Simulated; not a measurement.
# Pd2YbSi2, PBE: a self-consistent calculation at fixed positions

Program: an electronic-structure code (development build), plane waves with its own PAW datasets. The cell is strained, with displaced atoms. It was generated, and needn't be a real material.

## Input

Lengths are in Å, energies in eV and positions fractional. Keys for the starting density, mixing and convergence are left out.

```yaml
crystal:
  lattice:
    - [0.069944, 4.086487, 0.159298]
    - [4.23109, 0.069944, -0.012216]
    - [2.165233, 1.886318, -4.954453]
  atoms:
    - { symbol: Pd, position: [0.762965, 0.201761, 0.530901], spin: 1, spin_axis: [1.0, 0.0, 0.0] }
    - { symbol: Pd, position: [0.271554, 0.771091, 0.436739], spin: 1, spin_axis: [-0.5, 0.86602, 0.0] }
    - { symbol: Yb, position: [0.972157, 0.078528, 0.962823], spin: 1, spin_axis: [-0.49999, -0.86603, 0.0] }
    - { symbol: Si, position: [0.392428, 0.404823, 0.184582] }
    - { symbol: Si, position: [0.629768, 0.56587, 0.777933] }
kpoints:
  mp_grid: { grid: [5, 5, 4], shift: [0.5, 0.5, 0.5] }
magnetization:
  noncollinear: true
  spin_orbit: false
scf:
  occupations: { method: fermi_dirac }
hamiltonian:
  pseudopotentials: { kind: paw }
  xc: pbe
basis:
  ecutwfc: 420
```

## Result

- Free energy: -29015.0394 eV per cell, -5803.0079 eV per atom (its zero depends on the PAW datasets)
- Energy extrapolated to zero smearing: -29014.9596 eV per cell
- Valence electrons: 68
- k-points at the start of the run: 50
- Spin: spinor wavefunctions, with every site's spin moment under 0.01 μB

Electrons near each atom are the smooth valence density's integral over a sphere (radii in Å: Pd 1.40, Yb 1.40, Si 1.40). The spheres may overlap, only waves up to 11 Å⁻¹ are summed, and the values aren't ionic charges.

| Atom | Electrons |
|---|---|
| Pd 1 | 17.44 |
| Pd 2 | 17.40 |
| Yb 3 | 22.16 |
| Si 4 | 3.74 |
| Si 5 | 3.88 |

Long-wave Fourier components of the smooth valence density, as its integral over the cell times exp(-iG·r), in electrons:

| h k l | d, Å | Re | Im |
|---|---|---|---|
| 0 0 1 | 5.017 | -7.60 | 1.97 |
| 0 1 1 | 3.908 | 17.6 | -5.05 |
| 0 1 0 | 3.886 | 19.1 | -8.71 |
| 1 0 0 | 3.882 | 14.9 | 3.57 |
| 1 0 1 | 3.678 | 6.59 | 7.19 |
| 1 1 1 | 2.986 | -4.64 | -2.89 |
| 1 -1 0 | 2.886 | -7.38 | 13.9 |
| 1 0 -1 | 2.689 | 22.4 | -2.40 |
| 0 1 2 | 2.633 | 8.24 | -2.44 |
| 1 1 0 | 2.625 | 34.8 | -5.19 |
| 0 1 -1 | 2.613 | 1.17 | -9.83 |
| 1 -1 -1 | 2.569 | 32.7 | 0.36 |
| 1 1 2 | 2.510 | 32.9 | 5.57 |
| 0 0 2 | 2.508 | 28.2 | 9.69 |

This state isn't known to be the ground state.
